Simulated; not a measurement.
# O3TiLa, r2SCAN: a self-consistent calculation at fixed positions

Program: an electronic-structure code (development build), plane waves with its own PAW datasets. The cell is disordered. It was generated, and needn't be a real material.

## Input

Lengths are in Å, energies in eV and positions fractional. Keys for the starting density, mixing and convergence are left out.

```yaml
crystal:
  lattice:
    - [3.4845, -0.739652, -0.344592]
    - [-0.359621, 4.384529, -0.022763]
    - [-0.042659, -0.037425, 4.380489]
  atoms:
    - { symbol: O, position: [0.802694, 0.762586, 0.048441] }
    - { symbol: O, position: [0.951785, 0.057022, 0.289837] }
    - { symbol: O, position: [0.713707, 0.607582, 0.451869] }
    - { symbol: Ti, position: [0.202169, 0.47892, 0.051407] }
    - { symbol: La, position: [0.496468, 0.044288, 0.669109] }
kpoints:
  mp_grid: { grid: [5, 4, 4], shift: [0.0, 0.0, 0.5] }
magnetization:
  spin_polarized: false
scf:
  occupations: { method: fermi_dirac }
  lower_state_search: "off"
hamiltonian:
  pseudopotentials: { kind: paw }
  xc: r2scan
basis:
  ecutwfc: 500
```

## Result

- Free energy: -10472.1482 eV per cell, -2094.4296 eV per atom (its zero depends on the PAW datasets)
- Energy extrapolated to zero smearing: -10472.0923 eV per cell
- Valence electrons: 41
- k-points at the start of the run: 40
- Spin: not polarised

Electrons near each atom are the smooth valence density's integral over a sphere (radii in Å: O 0.95, Ti 1.40, La 1.40). The spheres may overlap, only waves up to 11 Å⁻¹ are summed, and the values aren't ionic charges.

| Atom | Electrons |
|---|---|
| O 1 | 5.69 |
| O 2 | 5.68 |
| O 3 | 5.59 |
| Ti 4 | 10.91 |
| La 5 | 8.37 |

Long-wave Fourier components of the smooth valence density, as its integral over the cell times exp(-iG·r), in electrons:

| h k l | d, Å | Re | Im |
|---|---|---|---|
| 0 0 1 | 4.353 | 3.97 | -5.28 |
| 0 1 0 | 4.213 | -1.77 | 3.59 |
| 1 0 0 | 3.409 | 2.47 | 2.93 |
| 1 -1 0 | 3.126 | 6.32 | 5.00 |
| 0 1 -1 | 3.097 | -7.61 | -1.29 |
| 0 1 1 | 2.962 | -4.72 | 4.13 |
| 1 0 -1 | 2.843 | 3.47 | 1.11 |
| 1 -1 -1 | 2.628 | -3.91 | 14.7 |
| 1 0 1 | 2.548 | 5.81 | -13.0 |
| 1 -1 1 | 2.459 | 4.06 | 0.34 |
| 1 1 0 | 2.341 | -6.01 | 3.64 |
| 0 0 2 | 2.176 | 5.93 | -3.08 |
| 1 1 -1 | 2.155 | -4.06 | 11.3 |
| 0 2 0 | 2.106 | 6.32 | -4.47 |

This state isn't known to be the ground state.
